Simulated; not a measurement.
# Cl6Eu2Ti, r2SCAN: a self-consistent calculation at fixed positions

Program: an electronic-structure code (development build), plane waves with its own PAW datasets. The cell is a known structure type with other elements put in, then strained and with its atoms displaced. It was generated, and needn't be a real material.

## Input

Lengths are in Å, energies in eV and positions fractional. Keys for the starting density, mixing and convergence are left out.

```yaml
crystal:
  lattice:
    - [0.005928, 4.885738, 4.872431]
    - [4.83792, -0.031532, 4.909892]
    - [4.827917, 4.913195, -0.021529]
  atoms:
    - { symbol: Cl, position: [0.772826, 0.211573, 0.254136] }
    - { symbol: Cl, position: [0.236995, 0.74724, 0.234964] }
    - { symbol: Cl, position: [0.23452, 0.737496, 0.774928] }
    - { symbol: Cl, position: [0.779514, 0.24458, 0.738241] }
    - { symbol: Cl, position: [0.252798, 0.208074, 0.760851] }
    - { symbol: Cl, position: [0.755189, 0.792893, 0.219687] }
    - { symbol: Eu, position: [0.219552, 0.285216, 0.261977] }
    - { symbol: Eu, position: [0.753759, 0.728712, 0.764351] }
    - { symbol: Ti, position: [0.994267, 0.01214, 0.995512] }
kpoints:
  mp_grid: { grid: [3, 3, 3], shift: [0.0, 0.0, 0.5] }
magnetization:
  spin_polarized: false
scf:
  occupations: { method: fermi_dirac }
  lower_state_search: standard
hamiltonian:
  pseudopotentials: { kind: paw }
  xc: r2scan
basis:
  ecutwfc: 500
```

## Result

- Free energy: -26567.9193 eV per cell, -2951.9910 eV per atom (its zero depends on the PAW datasets)
- Energy extrapolated to zero smearing: -26567.6158 eV per cell
- Valence electrons: 88
- k-points at the start of the run: 14
- Spin: not polarised

Electrons near each atom are the smooth valence density's integral over a sphere (radii in Å: Cl 1.28, Eu 1.40, Ti 1.40). The spheres may overlap, only waves up to 11 Å⁻¹ are summed, and the values aren't ionic charges.

| Atom | Electrons |
|---|---|
| Cl 1 | 6.33 |
| Cl 2 | 6.29 |
| Cl 3 | 6.28 |
| Cl 4 | 6.30 |
| Cl 5 | 6.33 |
| Cl 6 | 6.33 |
| Eu 7 | 14.69 |
| Eu 8 | 14.68 |
| Ti 9 | 11.55 |

Long-wave Fourier components of the smooth valence density, as its integral over the cell times exp(-iG·r), in electrons:

| h k l | d, Å | Re | Im |
|---|---|---|---|
| 0 1 0 | 5.667 | 9.21 | -0.37 |
| 0 0 1 | 5.652 | 12.6 | 0.31 |
| 1 1 1 | 5.619 | 15.3 | -0.01 |
| 1 0 0 | 5.610 | 16.0 | 0.47 |
| 1 0 1 | 4.915 | -5.45 | -0.62 |
| 1 1 0 | 4.902 | -5.26 | 0.07 |
| 0 1 1 | 4.830 | -4.99 | 3.90 |
| 0 1 -1 | 3.492 | 21.5 | 3.11 |
| 2 1 1 | 3.450 | 21.7 | 1.18 |
| 1 -1 0 | 3.446 | 20.4 | 5.60 |
| 1 2 1 | 3.446 | 21.5 | -3.83 |
| 1 1 2 | 3.444 | 21.4 | -2.61 |
| 1 0 -1 | 3.435 | 21.1 | 2.67 |
| 1 -1 1 | 2.970 | 15.3 | 1.10 |

This state isn't known to be the ground state.
